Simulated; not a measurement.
# Zn2O2CaSb2, r2SCAN: a self-consistent calculation at fixed positions

Program: an electronic-structure code (development build), plane waves with its own PAW datasets. The cell is disordered. It was generated, and needn't be a real material.

## Input

Lengths are in Å, energies in eV and positions fractional. Keys for the starting density, mixing and convergence are left out.

```yaml
crystal:
  lattice:
    - [6.330227, -1.154874, -0.306836]
    - [-0.313243, 6.587797, 0.804639]
    - [0.225534, -0.250162, 5.807036]
  atoms:
    - { symbol: Zn, position: [0.180056, 0.855749, 0.055057] }
    - { symbol: Zn, position: [0.050231, 0.44169, 0.776036] }
    - { symbol: O, position: [0.480209, 0.838825, 0.704285] }
    - { symbol: O, position: [0.827898, 0.764478, 0.753567] }
    - { symbol: Ca, position: [0.821718, 0.135331, 0.304115] }
    - { symbol: Sb, position: [0.510295, 0.279382, 0.790392] }
    - { symbol: Sb, position: [0.525528, 0.576836, 0.264774] }
kpoints:
  mp_grid: { grid: [3, 3, 3], shift: [0.5, 0.0, 0.0] }
magnetization:
  spin_polarized: false
scf:
  occupations: { method: fermi_dirac }
  lower_state_search: "off"
hamiltonian:
  pseudopotentials: { kind: paw }
  xc: r2scan
basis:
  ecutwfc: 500
```

## Result

- Free energy: -22597.6319 eV per cell, -3228.2331 eV per atom (its zero depends on the PAW datasets)
- Energy extrapolated to zero smearing: -22597.5345 eV per cell
- Valence electrons: 76
- k-points at the start of the run: 14
- Spin: not polarised

Electrons near each atom are the smooth valence density's integral over a sphere (radii in Å: Zn 1.40, O 0.95, Ca 1.40, Sb 1.40). The spheres may overlap, only waves up to 11 Å⁻¹ are summed, and the values aren't ionic charges.

| Atom | Electrons |
|---|---|
| Zn 1 | 10.71 |
| Zn 2 | 10.75 |
| O 3 | 5.24 |
| O 4 | 5.24 |
| Ca 5 | 8.14 |
| Sb 6 | 12.73 |
| Sb 7 | 12.73 |

Long-wave Fourier components of the smooth valence density, as its integral over the cell times exp(-iG·r), in electrons:

| h k l | d, Å | Re | Im |
|---|---|---|---|
| 0 1 0 | 6.447 | -8.39 | 2.46 |
| 1 0 0 | 6.269 | -10.2 | 1.46 |
| 0 0 1 | 5.799 | 9.62 | 10.3 |
| 1 -1 0 | 5.123 | -1.04 | -1.88 |
| 0 1 1 | 4.489 | 9.97 | -0.31 |
| 1 0 1 | 4.292 | 7.04 | -7.86 |
| 1 0 -1 | 4.223 | 1.45 | -13.2 |
| 0 1 -1 | 4.153 | -5.07 | 8.09 |
| 1 1 0 | 4.052 | 11.0 | 1.34 |
| 1 -1 -1 | 3.936 | -12.4 | -2.51 |
| 1 -1 1 | 3.750 | 4.36 | -23.1 |
| 1 1 1 | 3.418 | -6.83 | -27.0 |
| 1 1 -1 | 3.232 | 16.5 | 29.3 |
| 0 2 0 | 3.223 | -6.49 | 9.52 |

This state isn't known to be the ground state.
